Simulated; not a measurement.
# Rb4Se6Sb2, a composed functional: a self-consistent calculation at fixed positions

Program: an electronic-structure code (development build), plane waves with its own PAW datasets. The cell is a slab in vacuum. It was generated, and needn't be a real material.

## Input

Lengths are in Å, energies in eV and positions fractional. Keys for the starting density, mixing and convergence are left out.

```yaml
crystal:
  lattice:
    - [7.066937, 0.0, 0.0]
    - [-3.677433, 6.846313, 0.0]
    - [0.0, 0.0, 23.56910104]
  atoms:
    - { symbol: Rb, position: [0.951509, 0.367135, 0.43708033] }
    - { symbol: Rb, position: [0.476263, 0.430921, 0.56112648] }
    - { symbol: Se, position: [0.15373, 0.804883, 0.36064167] }
    - { symbol: Se, position: [0.246387, 0.994108, 0.63935833] }
    - { symbol: Sb, position: [0.223978, 0.97991, 0.43713943] }
    - { symbol: Sb, position: [0.151008, 0.799099, 0.56481406] }
    - { symbol: Se, position: [0.485628, 0.887962, 0.4972078] }
    - { symbol: Se, position: [0.911061, 0.901419, 0.50292821] }
    - { symbol: Rb, position: [0.628416, 0.768764, 0.37262167] }
    - { symbol: Rb, position: [0.745241, 0.00628, 0.62815147] }
    - { symbol: Se, position: [0.391546, 0.301674, 0.42065985] }
    - { symbol: Se, position: [0.001215, 0.478533, 0.58011086] }
kpoints:
  mp_grid: { grid: [3, 3, 1], shift: [0.5, 0.0, 0.0] }
magnetization:
  spin_polarized: false
scf:
  occupations: { method: fermi_dirac, width: 0.0137 }
  lower_state_search: "off"
hamiltonian:
  pseudopotentials: { kind: paw }
  xc: { exchange: slater, correlation: lyp }
efield:
  axis: 3
  dipole_correction: true
basis:
  ecutwfc: 420
```

## Result

- Free energy: -57132.9440 eV per cell, -4761.0787 eV per atom (its zero depends on the PAW datasets)
- Energy extrapolated to zero smearing: -57132.9436 eV per cell
- Valence electrons: 162
- k-points at the start of the run: 5
- Spin: not polarised

Electrons near each atom are the smooth valence density's integral over a sphere (radii in Å: Rb 1.40, Se 1.40, Sb 1.40). The spheres may overlap, only waves up to 11 Å⁻¹ are summed, and the values aren't ionic charges.

| Atom | Electrons |
|---|---|
| Rb 1 | 7.42 |
| Rb 2 | 7.43 |
| Se 3 | 15.28 |
| Se 4 | 15.23 |
| Sb 5 | 13.71 |
| Sb 6 | 13.65 |
| Se 7 | 14.99 |
| Se 8 | 15.06 |
| Rb 9 | 7.42 |
| Rb 10 | 7.41 |
| Se 11 | 15.22 |
| Se 12 | 15.22 |

Long-wave Fourier components of the smooth valence density, as its integral over the cell times exp(-iG·r), in electrons:

| h k l | d, Å | Re | Im |
|---|---|---|---|
| 0 0 1 | 23.569 | -136 | 0.19 |
| 0 0 2 | 11.785 | 73.8 | -0.21 |
| 0 0 3 | 7.856 | -10.3 | 0.03 |
| 0 1 0 | 6.846 | 37.3 | 29.2 |
| 0 1 1 | 6.575 | -24.6 | -19.8 |
| 0 1 -1 | 6.575 | -34.1 | -26.5 |
| 1 -1 0 | 6.333 | -10.8 | -33.9 |
| 1 0 0 | 6.226 | 13.9 | -39.4 |
| 1 -1 1 | 6.116 | 5.52 | 17.5 |
| 1 -1 -1 | 6.116 | 10.3 | 33.4 |
| 1 0 1 | 6.019 | -14.5 | 37.5 |
| 1 0 -1 | 6.019 | -7.59 | 23.3 |
| 0 1 2 | 5.920 | 11.3 | 9.79 |
| 0 1 -2 | 5.920 | 13.3 | 10.3 |

This state isn't known to be the ground state.
